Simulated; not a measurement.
# Ir2Al4O8, a composed functional: a self-consistent calculation at fixed positions

Program: an electronic-structure code (development build), plane waves with its own PAW datasets. The cell is a known structure type with other elements put in, at an estimated volume. It was generated, and needn't be a real material.

## Input

Lengths are in Å, energies in eV and positions fractional. Keys for the starting density, mixing and convergence are left out.

```yaml
crystal:
  lattice:
    - [0.0, 4.01654468, 4.01654468]
    - [4.01654468, 0.0, 4.01654468]
    - [4.01654468, 4.01654468, 0.0]
  atoms:
    - { symbol: Ir, position: [0.125, 0.125, 0.125] }
    - { symbol: Ir, position: [0.875, 0.875, 0.875] }
    - { symbol: Al, position: [0.5, 0.5, 0.5] }
    - { symbol: Al, position: [0.0, 0.5, 0.5] }
    - { symbol: Al, position: [0.5, 0.5, 0.0] }
    - { symbol: Al, position: [0.5, 0.0, 0.5] }
    - { symbol: O, position: [0.264, 0.264, 0.264] }
    - { symbol: O, position: [0.292, 0.736, 0.736] }
    - { symbol: O, position: [0.264, 0.264, 0.708] }
    - { symbol: O, position: [0.736, 0.292, 0.736] }
    - { symbol: O, position: [0.708, 0.264, 0.264] }
    - { symbol: O, position: [0.736, 0.736, 0.736] }
    - { symbol: O, position: [0.264, 0.708, 0.264] }
    - { symbol: O, position: [0.736, 0.736, 0.292] }
kpoints:
  mp_grid: { grid: [4, 4, 4], shift: [0.0, 0.0, 0.0] }
magnetization:
  spin_polarized: false
scf:
  occupations: { method: fermi_dirac }
  lower_state_search: "off"
hamiltonian:
  pseudopotentials: { kind: paw }
  xc: { exchange: rpbe, correlation: vwn5 }
basis:
  ecutwfc: 420
```

## Result

- Free energy: -30912.0283 eV per cell, -2208.0020 eV per atom (its zero depends on the PAW datasets)
- Energy extrapolated to zero smearing: -30911.9614 eV per cell
- Valence electrons: 94
- k-points at the start of the run: 8
- Spin: not polarised

Electrons near each atom are the smooth valence density's integral over a sphere (radii in Å: Ir 1.40, Al 1.40, O 0.95). The spheres may overlap, only waves up to 11 Å⁻¹ are summed, and the values aren't ionic charges.

| Atom | Electrons |
|---|---|
| Ir 1 | 16.60 |
| Ir 2 | 16.60 |
| Al 3 | 3.96 |
| Al 4 | 3.96 |
| Al 5 | 3.96 |
| Al 6 | 3.96 |
| O 7 | 5.99 |
| O 8 | 5.99 |
| O 9 | 5.99 |
| O 10 | 5.99 |
| O 11 | 5.99 |
| O 12 | 5.99 |
| O 13 | 5.99 |
| O 14 | 5.99 |

Long-wave Fourier components of the smooth valence density, as its integral over the cell times exp(-iG·r), in electrons:

| h k l | d, Å | Re | Im |
|---|---|---|---|
| 0 0 1 | 4.638 | 10.4 | 0.00 |
| 0 1 0 | 4.638 | 10.4 | 0.00 |
| 1 0 0 | 4.638 | 10.4 | 0.00 |
| 1 1 1 | 4.638 | -10.4 | 0.00 |
| 0 1 -1 | 2.840 | 20.0 | 0.00 |
| 1 0 -1 | 2.840 | 20.0 | 0.00 |
| 1 1 2 | 2.840 | -20.0 | 0.00 |
| 1 2 1 | 2.840 | -20.0 | 0.00 |
| 1 -1 0 | 2.840 | 20.0 | 0.00 |
| 2 1 1 | 2.840 | -20.0 | 0.00 |
| 0 1 2 | 2.422 | -9.78 | 0.00 |
| 0 2 1 | 2.422 | -9.78 | 0.00 |
| 1 0 2 | 2.422 | -9.78 | 0.00 |
| 1 1 -1 | 2.422 | 9.78 | 0.00 |

This state isn't known to be the ground state.
